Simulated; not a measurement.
# Sn2Au2Mg2, PBE: a self-consistent calculation at fixed positions

Program: an electronic-structure code (development build), plane waves with its own PAW datasets. The cell is a known structure type with other elements put in, then strained and with its atoms displaced. It was generated, and needn't be a real material.

## Input

Lengths are in Å, energies in eV and positions fractional. Keys for the starting density, mixing and convergence are left out.

```yaml
crystal:
  lattice:
    - [2.22232, 3.831641, -0.00331]
    - [-2.218769, 3.829591, -0.002784]
    - [-0.000995, -0.006654, 8.395708]
  atoms:
    - { symbol: Sn, position: [0.333369, 0.28675, 0.748755] }
    - { symbol: Sn, position: [0.618671, 0.653368, 0.26642] }
    - { symbol: Au, position: [0.999921, 0.996761, 0.976115] }
    - { symbol: Au, position: [0.034947, 0.073866, 0.489444] }
    - { symbol: Mg, position: [0.291182, 0.366383, 0.251822] }
    - { symbol: Mg, position: [0.656788, 0.592402, 0.72566] }
kpoints:
  mp_grid: { grid: [5, 5, 2], shift: [0.0, 0.0, 0.0] }
magnetization:
  spin_polarized: false
scf:
  occupations: { method: fermi_dirac, width: 0.0146 }
  lower_state_search: "off"
hamiltonian:
  pseudopotentials: { kind: paw }
  xc: pbe
basis:
  ecutwfc: 420
```

## Result

- Free energy: -42192.5999 eV per cell, -7032.1000 eV per atom (its zero depends on the PAW datasets)
- Energy extrapolated to zero smearing: -42192.5991 eV per cell
- Valence electrons: 86
- k-points at the start of the run: 26
- Spin: not polarised

Electrons near each atom are the smooth valence density's integral over a sphere (radii in Å: Sn 1.40, Au 1.40, Mg 1.40). The spheres may overlap, only waves up to 11 Å⁻¹ are summed, and the values aren't ionic charges.

| Atom | Electrons |
|---|---|
| Sn 1 | 12.36 |
| Sn 2 | 12.37 |
| Au 3 | 17.66 |
| Au 4 | 17.76 |
| Mg 5 | 9.20 |
| Mg 6 | 9.20 |

Long-wave Fourier components of the smooth valence density, as its integral over the cell times exp(-iG·r), in electrons:

| h k l | d, Å | Re | Im |
|---|---|---|---|
| 0 0 1 | 8.396 | -3.10 | 1.44 |
| 0 0 2 | 4.198 | -7.60 | 6.00 |
| 1 0 0 | 3.844 | 9.35 | -5.90 |
| 0 1 0 | 3.841 | 6.99 | -9.01 |
| 1 1 0 | 3.831 | 12.2 | -12.8 |
| 1 0 -1 | 3.496 | 1.13 | 0.41 |
| 1 0 1 | 3.494 | 2.06 | 2.51 |
| 0 1 -1 | 3.493 | -3.43 | 1.83 |
| 0 1 1 | 3.492 | 9.17 | 8.04 |
| 1 1 -1 | 3.487 | 5.26 | 10.5 |
| 1 1 1 | 3.483 | 0.94 | 10.6 |
| 1 0 -2 | 2.836 | 35.1 | -4.41 |
| 0 1 -2 | 2.834 | 36.2 | -7.30 |
| 1 0 2 | 2.833 | 37.2 | 5.06 |

This state isn't known to be the ground state.
